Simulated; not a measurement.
# Cd3Nb, r2SCAN: a self-consistent calculation at fixed positions

Program: an electronic-structure code (development build), plane waves with its own PAW datasets. The cell is a slab in vacuum. It was generated, and needn't be a real material.

## Input

Lengths are in Å, energies in eV and positions fractional. Keys for the starting density, mixing and convergence are left out.

```yaml
crystal:
  lattice:
    - [4.270089, 0.0, 0.0]
    - [0.015247, -4.268191, 0.0]
    - [0.0, 0.0, 17.224997]
  atoms:
    - { symbol: Cd, position: [0.020185, 0.502501, 0.067957] }
    - { symbol: Cd, position: [0.511198, 0.459142, 0.1921] }
    - { symbol: Cd, position: [0.474549, 0.017405, 0.066787] }
    - { symbol: Nb, position: [0.021433, 0.960274, 0.191227] }
kpoints:
  mp_grid: { grid: [4, 4, 1], shift: [0.0, 0.0, 0.0] }
magnetization:
  spin_polarized: false
scf:
  occupations: { method: gaussian, width: 0.0292 }
  lower_state_search: "off"
hamiltonian:
  pseudopotentials: { kind: paw }
  xc: r2scan
basis:
  ecutwfc: 500
```

## Result

- Free energy: -29364.1177 eV per cell, -7341.0294 eV per atom (its zero depends on the PAW datasets)
- Energy extrapolated to zero smearing: -29364.1176 eV per cell
- Valence electrons: 73
- k-points at the start of the run: 10
- Spin: not polarised

Electrons near each atom are the smooth valence density's integral over a sphere (radii in Å: Cd 1.40, Nb 1.40). The spheres may overlap, only waves up to 11 Å⁻¹ are summed, and the values aren't ionic charges.

| Atom | Electrons |
|---|---|
| Cd 1 | 18.78 |
| Cd 2 | 18.83 |
| Cd 3 | 18.77 |
| Nb 4 | 11.01 |

Long-wave Fourier components of the smooth valence density, as the integral over the cell of the density times exp(-iG·r), in electrons:

| h k l | d, Å | Re | Im |
|---|---|---|---|
| 0 0 1 | 17.225 | 47.5 | -46.5 |
| 0 0 2 | 8.613 | 2.12 | -49.0 |
| 0 0 3 | 5.742 | -14.9 | -21.0 |
| 0 0 4 | 4.306 | -1.40 | -6.82 |
| 1 0 0 | 4.270 | -7.13 | -4.70 |
| 0 1 0 | 4.268 | -7.01 | -3.40 |
| 1 0 1 | 4.145 | -4.30 | 2.45 |
| 1 0 -1 | 4.145 | -0.42 | -10.9 |
| 0 1 1 | 4.143 | -4.70 | 4.67 |
| 0 1 -1 | 4.143 | 0.04 | -8.65 |
| 1 0 2 | 3.826 | 2.04 | 1.42 |
| 1 0 -2 | 3.826 | 8.79 | -7.24 |
| 0 1 2 | 3.824 | 3.18 | 5.03 |
| 0 1 -2 | 3.824 | 7.65 | -4.11 |

This state isn't known to be the ground state.
